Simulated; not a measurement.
# BaMg2Li2Si2, PBE: a self-consistent calculation at fixed positions

Program: an electronic-structure code (development build), plane waves with its own PAW datasets. The cell is a slab in vacuum. It was generated, and needn't be a real material.

## Input

Lengths are in Å, energies in eV and positions fractional. Keys for the starting density, mixing and convergence are left out.

```yaml
crystal:
  lattice:
    - [4.779089, 0.0, 0.0]
    - [2.097624, 3.959336, 0.0]
    - [0.0, 0.0, 19.145552]
  atoms:
    - { symbol: Ba, position: [0.693078, 0.744585, 0.39306] }
    - { symbol: Mg, position: [0.693049, 0.65515, 0.207153] }
    - { symbol: Mg, position: [0.066311, 0.018801, 0.120604] }
    - { symbol: Li, position: [0.379632, 0.377248, 0.058683] }
    - { symbol: Li, position: [0.306675, 0.460405, 0.26962] }
    - { symbol: Si, position: [0.708307, 0.738758, 0.071126] }
    - { symbol: Si, position: [0.068068, 0.997469, 0.260503] }
kpoints:
  mp_grid: { grid: [4, 5, 1], shift: [0.5, 0.5, 0.0] }
magnetization:
  spin_polarized: false
scf:
  occupations: { method: fermi_dirac }
hamiltonian:
  pseudopotentials: { kind: paw }
  xc: pbe
basis:
  ecutwfc: 420
```

## Result

- Free energy: -11477.6394 eV per cell, -1639.6628 eV per atom (its zero depends on the PAW datasets)
- Energy extrapolated to zero smearing: -11477.5567 eV per cell
- Valence electrons: 44
- k-points at the start of the run: 10
- Spin: not polarised

Electrons near each atom are the smooth valence density's integral over a sphere (radii in Å: Ba 1.40, Mg 1.40, Li 1.40, Si 1.40). The spheres may overlap, only waves up to 11 Å⁻¹ are summed, and the values aren't ionic charges.

| Atom | Electrons |
|---|---|
| Ba 1 | 7.33 |
| Mg 2 | 8.97 |
| Mg 3 | 8.93 |
| Li 4 | 2.62 |
| Li 5 | 2.95 |
| Si 6 | 3.10 |
| Si 7 | 3.20 |

Long-wave Fourier components of the smooth valence density, as its integral over the cell times exp(-iG·r), in electrons:

| h k l | d, Å | Re | Im |
|---|---|---|---|
| 0 0 1 | 19.146 | 7.97 | -31.9 |
| 0 0 2 | 9.573 | -7.75 | -9.33 |
| 0 0 3 | 6.382 | -5.52 | -7.21 |
| 0 0 4 | 4.786 | -5.88 | 2.51 |
| 1 0 0 | 4.223 | 1.85 | 7.02 |
| 1 0 1 | 4.124 | 9.55 | -4.98 |
| 1 0 -1 | 4.124 | -1.51 | -1.75 |
| 0 1 0 | 3.959 | 1.59 | 10.8 |
| 1 1 0 | 3.957 | -2.14 | -9.68 |
| 0 1 1 | 3.877 | 11.9 | -2.64 |
| 0 1 -1 | 3.877 | -5.37 | -1.98 |
| 1 1 1 | 3.875 | -2.80 | -0.66 |
| 1 1 -1 | 3.875 | 13.8 | -3.33 |
| 1 0 2 | 3.864 | -2.93 | -8.52 |

This state isn't known to be the ground state.
